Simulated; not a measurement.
# Br2K2F8, r2SCAN: a self-consistent calculation at fixed positions

Program: an electronic-structure code (development build), plane waves with its own PAW datasets. The cell is a known structure type with other elements put in, at an estimated volume, with no exact symmetry. It was generated, and needn't be a real material.

## Input

Lengths are in Å, energies in eV and positions fractional. Keys for the starting density, mixing and convergence are left out.

```yaml
crystal:
  lattice:
    - [0.00536784, 6.17023927, 0.00523388]
    - [6.15818101, 0.00536784, 0.00470505]
    - [3.07751259, 3.08306275, -5.58079573]
  atoms:
    - { symbol: Br, position: [0.525099, 0.985801, 0.005581] }
    - { symbol: Br, position: [0.999755, 0.511685, 0.996044] }
    - { symbol: K, position: [0.795218, 0.764905, 0.490037] }
    - { symbol: K, position: [0.241431, 0.261769, 0.512318] }
    - { symbol: F, position: [0.529646, 0.007395, 0.231517] }
    - { symbol: F, position: [0.023869, 0.201535, 0.271228] }
    - { symbol: F, position: [0.235375, 0.721379, 0.265249] }
    - { symbol: F, position: [0.711442, 0.558851, 0.267735] }
    - { symbol: F, position: [0.948024, 0.769843, 0.775241] }
    - { symbol: F, position: [0.452141, 0.95765, 0.789749] }
    - { symbol: F, position: [0.289374, 0.455798, 0.726207] }
    - { symbol: F, position: [0.751427, 0.250308, 0.751236] }
kpoints:
  mp_grid: { grid: [4, 4, 3], shift: [0.5, 0.0, 0.0] }
magnetization:
  spin_polarized: false
scf:
  occupations: { method: fermi_dirac }
  lower_state_search: "off"
hamiltonian:
  pseudopotentials: { kind: paw }
  xc: r2scan
basis:
  ecutwfc: 500
```

## Result

- Free energy: -15144.2664 eV per cell, -1262.0222 eV per atom (its zero depends on the PAW datasets)
- Energy extrapolated to zero smearing: -15144.2543 eV per cell
- Valence electrons: 88
- k-points at the start of the run: 24
- Spin: not polarised

Electrons near each atom are the smooth valence density's integral over a sphere (radii in Å: Br 1.40, K 1.40, F 0.96). The spheres may overlap, only waves up to 11 Å⁻¹ are summed, and the values aren't ionic charges.

| Atom | Electrons |
|---|---|
| Br 1 | 7.68 |
| Br 2 | 6.07 |
| K 3 | 7.85 |
| K 4 | 7.85 |
| F 5 | 6.84 |
| F 6 | 6.64 |
| F 7 | 6.73 |
| F 8 | 6.61 |
| F 9 | 6.70 |
| F 10 | 6.76 |
| F 11 | 6.61 |
| F 12 | 6.78 |

Long-wave Fourier components of the smooth valence density, as its integral over the cell times exp(-iG·r), in electrons:

| h k l | d, Å | Re | Im |
|---|---|---|---|
| 0 0 1 | 5.586 | -4.20 | -0.24 |
| 1 0 0 | 5.405 | -0.13 | 0.77 |
| 1 0 1 | 5.397 | -3.58 | 1.51 |
| 0 1 0 | 5.396 | 2.18 | 2.89 |
| 0 1 1 | 5.390 | 7.40 | 1.53 |
| 1 1 1 | 4.362 | -16.6 | -1.88 |
| 1 -1 0 | 4.355 | -8.10 | 1.90 |
| 1 1 0 | 3.442 | -17.6 | 2.23 |
| 1 -1 -1 | 3.435 | -21.7 | -0.59 |
| 1 1 2 | 3.434 | -13.5 | 3.01 |
| 1 -1 1 | 3.434 | -17.7 | -1.26 |
| 1 0 -1 | 3.191 | -3.76 | 2.02 |
| 0 1 -1 | 3.189 | 0.35 | 2.47 |
| 1 0 2 | 3.186 | 1.00 | 2.14 |

This state isn't known to be the ground state.
